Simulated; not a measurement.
# WC, revPBE with spin-orbit coupling: a self-consistent calculation at fixed positions

Program: an electronic-structure code (development build), plane waves with its own PAW datasets. The cell matches entry 2100648 of the Crystallography Open Database, at 1.012 times its volume per atom.

## Input

Lengths are in Å, energies in eV and positions fractional. Keys for the starting density, mixing and convergence are left out.

```yaml
crystal:
  lattice:
    - [2.9019553, 0.0, 0.0]
    - [-1.45097765, 2.51316358, 0.0]
    - [0.0, 0.0, 2.83287069]
  atoms:
    - { symbol: W, position: [0.0, 0.0, 0.0], spin: 1, spin_axis: [0.0, 0.0, 1.0] }
    - { symbol: C, position: [0.6667, 0.3333, 0.5] }
kpoints:
  mp_grid: { grid: [7, 7, 6], shift: [0.0, 0.0, 0.5] }
magnetization:
  noncollinear: true
  spin_orbit: true
scf:
  occupations: { method: cold, width: 0.014 }
hamiltonian:
  pseudopotentials: { kind: paw_fr }
  xc: revpbe
basis:
  ecutwfc: 420
```

## Result

- Free energy: -10670.5900 eV per cell, -5335.2950 eV per atom (its zero depends on the PAW datasets)
- Energy extrapolated to zero smearing: -10670.5900 eV per cell
- Valence electrons: 18
- k-points at the start of the run: 84
- Spin: spinor wavefunctions, with every site's spin moment under 0.01 μB

Electrons near each atom are the smooth valence density's integral over a sphere (radii in Å: W 1.40, C 1.06). The spheres may overlap, only waves up to 11 Å⁻¹ are summed, and the values aren't ionic charges.

| Atom | Electrons |
|---|---|
| W 1 | 13.00 |
| C 2 | 4.11 |

Long-wave Fourier components of the smooth valence density, as its integral over the cell times exp(-iG·r), in electrons:

| h k l | d, Å | Re | Im |
|---|---|---|---|
| 0 0 1 | 2.833 | 4.60 | 0.00 |
| 1 -1 0 | 2.513 | 4.84 | -1.61 |
| 1 0 0 | 2.513 | 4.84 | 1.62 |
| 0 1 0 | 2.513 | 4.84 | -1.62 |
| 1 -1 1 | 1.880 | 3.90 | 0.92 |
| 1 -1 -1 | 1.880 | 3.90 | 0.92 |
| 0 1 1 | 1.880 | 3.90 | 0.92 |
| 0 1 -1 | 1.880 | 3.90 | 0.92 |
| 1 0 1 | 1.880 | 3.90 | -0.92 |
| 1 0 -1 | 1.880 | 3.90 | -0.92 |
| 1 -2 0 | 1.451 | 2.05 | 0.00 |
| 2 -1 0 | 1.451 | 2.05 | 0.00 |
| 1 1 0 | 1.451 | 2.05 | 0.00 |
| 0 0 2 | 1.416 | 1.84 | 0.00 |

This state isn't known to be the ground state.
